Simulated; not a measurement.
# F6Cs2MnK, PBE: a self-consistent calculation at fixed positions

Program: an electronic-structure code (development build), plane waves with its own PAW datasets. The cell is strained, with displaced atoms. It was generated, and needn't be a real material.

## Input

Lengths are in Å, energies in eV and positions fractional. Keys for the starting density, mixing and convergence are left out.

```yaml
crystal:
  lattice:
    - [0.118443, 6.010212, -0.014977]
    - [6.312571, 0.118443, 0.047725]
    - [3.180523, 3.075306, -4.578856]
  atoms:
    - { symbol: F, position: [0.222423, 0.192032, 0.60441] }
    - { symbol: F, position: [0.824244, 0.766333, 0.413269] }
    - { symbol: F, position: [0.259282, 0.212848, 0.96516] }
    - { symbol: F, position: [0.228245, 0.806561, 0.959183] }
    - { symbol: F, position: [0.814166, 0.815822, 0.988599] }
    - { symbol: F, position: [0.781634, 0.230591, 0.99351] }
    - { symbol: Cs, position: [0.293747, 0.76855, 0.475738] }
    - { symbol: Cs, position: [0.774561, 0.271944, 0.504716] }
    - { symbol: Mn, position: [0.962782, 0.044129, 0.994808] }
    - { symbol: K, position: [0.533815, 0.526429, 0.003027] }
kpoints:
  mp_grid: { grid: [4, 4, 4], shift: [0.0, 0.5, 0.5] }
magnetization:
  spin_polarized: false
scf:
  occupations: { method: fermi_dirac }
  lower_state_search: "off"
hamiltonian:
  pseudopotentials: { kind: paw }
  xc: pbe
basis:
  ecutwfc: 420
```

## Result

- Free energy: -21634.2115 eV per cell, -2163.4211 eV per atom (its zero depends on the PAW datasets)
- Energy extrapolated to zero smearing: -21634.0384 eV per cell
- Valence electrons: 84
- k-points at the start of the run: 32
- Spin: not polarised

Electrons near each atom are the smooth valence density's integral over a sphere (radii in Å: F 0.96, Cs 1.40, Mn 1.40, K 1.40). The spheres may overlap, only waves up to 11 Å⁻¹ are summed, and the values aren't ionic charges.

| Atom | Electrons |
|---|---|
| F 1 | 6.72 |
| F 2 | 6.69 |
| F 3 | 6.69 |
| F 4 | 6.69 |
| F 5 | 6.78 |
| F 6 | 6.92 |
| Cs 7 | 6.71 |
| Cs 8 | 6.71 |
| Mn 9 | 16.76 |
| K 10 | 7.91 |

Long-wave Fourier components of the smooth valence density, as its integral over the cell times exp(-iG·r), in electrons:

| h k l | d, Å | Re | Im |
|---|---|---|---|
| 0 1 0 | 5.239 | 15.5 | -2.51 |
| 0 1 1 | 5.164 | 18.1 | -1.07 |
| 1 0 1 | 5.040 | 15.3 | 4.15 |
| 1 0 0 | 5.016 | 13.2 | 3.16 |
| 0 0 1 | 4.595 | 23.0 | 3.95 |
| 1 1 1 | 4.436 | 23.0 | 1.20 |
| 1 -1 0 | 4.269 | 19.9 | 0.27 |
| 1 1 0 | 3.203 | 14.0 | -3.08 |
| 1 1 2 | 3.181 | 14.9 | -0.26 |
| 0 2 1 | 3.154 | 12.5 | -4.85 |
| 1 -1 1 | 3.150 | 13.2 | 5.90 |
| 1 -1 -1 | 3.106 | 12.1 | 3.23 |
| 2 0 1 | 3.003 | 9.99 | -0.93 |
| 0 1 -1 | 2.772 | 2.55 | -5.18 |

This state isn't known to be the ground state.
